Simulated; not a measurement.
# Ni3Se2Pb2S, PBE +U: a self-consistent calculation at fixed positions

Program: an electronic-structure code (development build), plane waves with its own PAW datasets. The cell is a crystal's, with a point defect. It was generated, and needn't be a real material.

## Input

Lengths are in Å, energies in eV and positions fractional. Keys for the starting density, mixing and convergence are left out.

```yaml
crystal:
  lattice:
    - [2.888222, 4.991198, -0.07774]
    - [-2.970102, 5.038472, -0.000921]
    - [-0.037836, -3.381727, 5.143379]
  atoms:
    - { symbol: Ni, position: [0.995025, 0.002942, 0.508074], spin: 2.0 }
    - { symbol: Ni, position: [0.494346, 0.99792, 0.503262], spin: 2.0 }
    - { symbol: Ni, position: [0.993863, 0.504876, 0.504183], spin: 2.0 }
    - { symbol: Se, position: [0.286939, 0.278558, 0.835317] }
    - { symbol: Se, position: [0.727092, 0.72105, 0.173602] }
    - { symbol: Pb, position: [0.500263, 0.498503, 0.496612] }
    - { symbol: Pb, position: [0.00465, 0.975404, 0.000566] }
    - { symbol: S, position: [0.109115, 0.394759, 0.087606] }
kpoints:
  mp_grid: { grid: [4, 4, 4], shift: [0.5, 0.0, 0.5] }
magnetization:
  spin_polarized: true
scf:
  occupations: { method: fermi_dirac }
  lower_state_search: "off"
hamiltonian:
  pseudopotentials: { kind: paw }
  xc: pbe
  hubbard:
    projectors: all-electron-ortho-atomic
    sites: [{ species: Ni, l: d, u_eff: 1.7 }]
basis:
  ecutwfc: 420
```

## Result

- Free energy: -53166.9195 eV per cell, -6645.8649 eV per atom (its zero depends on the PAW datasets)
- Energy extrapolated to zero smearing: -53166.8643 eV per cell
- Valence electrons: 120
- k-points at the start of the run: 32
- Spin: collinear, with every site's spin moment under 0.01 μB

Electrons near each atom are the smooth valence density's integral over a sphere (radii in Å: Ni 1.38, Se 1.40, Pb 1.40, S 1.32). The spheres may overlap, only waves up to 11 Å⁻¹ are summed, and the values aren't ionic charges.

| Atom | Electrons |
|---|---|
| Ni 1 | 17.56 |
| Ni 2 | 17.53 |
| Ni 3 | 17.61 |
| Se 4 | 15.60 |
| Se 5 | 15.28 |
| Pb 6 | 12.05 |
| Pb 7 | 11.98 |
| S 8 | 6.07 |

Long-wave Fourier components of the smooth valence density, as its integral over the cell times exp(-iG·r), in electrons:

| h k l | d, Å | Re | Im |
|---|---|---|---|
| 0 0 1 | 5.115 | -31.5 | -1.41 |
| 0 1 0 | 4.856 | 7.68 | -0.68 |
| 1 1 -1 | 4.788 | 8.47 | 0.03 |
| 1 0 0 | 4.730 | 14.2 | -2.20 |
| 1 0 -1 | 4.261 | -16.3 | -2.01 |
| 0 1 -1 | 4.215 | -21.7 | -3.97 |
| 1 1 0 | 4.167 | -23.7 | 1.73 |
| 0 1 1 | 3.086 | 15.7 | 0.85 |
| 1 1 -2 | 3.070 | 17.6 | -1.91 |
| 1 0 1 | 3.005 | 18.7 | -3.50 |
| 1 -1 0 | 2.928 | 21.7 | -0.47 |
| 1 2 -1 | 2.924 | 22.8 | 4.50 |
| 2 1 -1 | 2.883 | 19.6 | -1.91 |
| 1 0 -2 | 2.655 | -0.24 | 2.74 |

This state isn't known to be the ground state.
